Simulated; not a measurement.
# Os2H6, r2SCAN: a self-consistent calculation at fixed positions

Program: an electronic-structure code (development build), plane waves with its own PAW datasets. The cell is a known structure type with other elements put in, then strained and with its atoms displaced. It was generated, and needn't be a real material.

## Input

Lengths are in Å, energies in eV and positions fractional. Keys for the starting density, mixing and convergence are left out.

```yaml
crystal:
  lattice:
    - [4.222779, 0.035136, 0.006713]
    - [0.035136, 4.156463, 0.024862]
    - [0.006713, 0.024862, 4.224637]
  atoms:
    - { symbol: Os, position: [0.996044, 0.004416, 0.014155] }
    - { symbol: Os, position: [0.499236, 0.508607, 0.516079] }
    - { symbol: H, position: [0.242988, 0.99526, 0.495478] }
    - { symbol: H, position: [0.508269, 0.742408, 0.990093] }
    - { symbol: H, position: [0.759627, 0.010776, 0.495196] }
    - { symbol: H, position: [0.517519, 0.254471, 0.970055] }
    - { symbol: H, position: [0.996075, 0.499815, 0.760438] }
    - { symbol: H, position: [0.005522, 0.492625, 0.256735] }
kpoints:
  mp_grid: { grid: [4, 4, 4], shift: [0.5, 0.0, 0.0] }
magnetization:
  spin_polarized: false
scf:
  occupations: { method: fermi_dirac, width: 0.0397 }
  lower_state_search: "off"
hamiltonian:
  pseudopotentials: { kind: paw }
  xc: r2scan
basis:
  ecutwfc: 500
```

## Result

- Free energy: -22878.9446 eV per cell, -2859.8681 eV per atom (its zero depends on the PAW datasets)
- Energy extrapolated to zero smearing: -22878.9273 eV per cell
- Valence electrons: 38
- k-points at the start of the run: 32
- Spin: not polarised

Electrons near each atom are the smooth valence density's integral over a sphere (radii in Å: Os 1.40, H 0.66). The spheres may overlap, only waves up to 11 Å⁻¹ are summed, and the values aren't ionic charges.

| Atom | Electrons |
|---|---|
| Os 1 | 14.21 |
| Os 2 | 14.21 |
| H 3 | 0.51 |
| H 4 | 0.50 |
| H 5 | 0.50 |
| H 6 | 0.51 |
| H 7 | 0.50 |
| H 8 | 0.50 |

Long-wave Fourier components of the smooth valence density, as its integral over the cell times exp(-iG·r), in electrons:

| h k l | d, Å | Re | Im |
|---|---|---|---|
| 0 0 1 | 4.224 | 0.02 | 0.30 |
| 1 0 0 | 4.222 | 0.08 | 0.36 |
| 0 1 0 | 4.156 | -0.04 | 0.24 |
| 1 0 1 | 2.991 | 16.6 | -1.54 |
| 1 1 0 | 2.987 | 16.9 | -0.50 |
| 1 0 -1 | 2.982 | 16.6 | 2.31 |
| 0 1 1 | 2.980 | 16.5 | -2.51 |
| 0 1 -1 | 2.945 | 16.3 | 1.07 |
| 1 -1 0 | 2.937 | 16.4 | 1.05 |
| 1 1 1 | 2.451 | -0.05 | 0.44 |
| 1 1 -1 | 2.427 | -0.01 | 0.21 |
| 1 -1 -1 | 2.419 | -0.10 | -0.12 |
| 1 -1 1 | 2.405 | 0.12 | 0.07 |
| 0 0 2 | 2.112 | 11.9 | -1.80 |

This state isn't known to be the ground state.
